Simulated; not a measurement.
# Cu2Sb2, a composed functional: a self-consistent calculation at fixed positions

Program: an electronic-structure code (development build), plane waves with its own PAW datasets. The cell is a known structure type with other elements put in, at an estimated volume. It was generated, and needn't be a real material.

## Input

Lengths are in Å, energies in eV and positions fractional. Keys for the starting density, mixing and convergence are left out.

```yaml
crystal:
  lattice:
    - [2.992954, 0.0, 0.0]
    - [0.0, 3.881186, 0.0]
    - [0.0, 0.0, 6.623119]
  atoms:
    - { symbol: Cu, position: [0.0, 0.5, 0.449] }
    - { symbol: Cu, position: [0.5, 0.0, 0.551] }
    - { symbol: Sb, position: [0.0, 0.0, 0.223] }
    - { symbol: Sb, position: [0.5, 0.5, 0.777] }
kpoints:
  mp_grid: { grid: [6, 5, 3], shift: [0.0, 0.0, 0.5] }
magnetization:
  spin_polarized: false
scf:
  occupations: { method: fermi_dirac }
  lower_state_search: "off"
hamiltonian:
  pseudopotentials: { kind: paw }
  xc: { exchange: rpbe, correlation: lda }
basis:
  ecutwfc: 420
```

## Result

- Free energy: -26425.1661 eV per cell, -6606.2915 eV per atom (its zero depends on the PAW datasets)
- Energy extrapolated to zero smearing: -26425.1431 eV per cell
- Valence electrons: 68
- k-points at the start of the run: 24
- Spin: not polarised

Electrons near each atom are the smooth valence density's integral over a sphere (radii in Å: Cu 1.40, Sb 1.40). The spheres may overlap, only waves up to 11 Å⁻¹ are summed, and the values aren't ionic charges.

| Atom | Electrons |
|---|---|
| Cu 1 | 19.06 |
| Cu 2 | 19.06 |
| Sb 3 | 13.30 |
| Sb 4 | 13.30 |

Long-wave Fourier components of the smooth valence density, as its integral over the cell times exp(-iG·r), in electrons:

| h k l | d, Å | Re | Im |
|---|---|---|---|
| 0 0 1 | 6.623 | -29.4 | 0.00 |
| 0 1 1 | 3.349 | 0.00 | -9.42 |
| 0 1 -1 | 3.349 | 0.00 | 9.42 |
| 0 0 2 | 3.312 | 6.29 | 0.00 |
| 1 0 1 | 2.727 | 0.00 | -24.9 |
| 1 0 -1 | 2.727 | 0.00 | 24.9 |
| 0 1 2 | 2.519 | 0.00 | -21.0 |
| 0 1 -2 | 2.519 | 0.00 | 21.0 |
| 1 1 0 | 2.370 | -11.5 | 0.00 |
| 1 -1 0 | 2.370 | -11.5 | 0.00 |
| 1 1 1 | 2.232 | 25.7 | 0.00 |
| 1 1 -1 | 2.232 | 25.7 | 0.00 |
| 1 -1 1 | 2.232 | 25.7 | 0.00 |
| 1 -1 -1 | 2.232 | 25.7 | 0.00 |

This state isn't known to be the ground state.
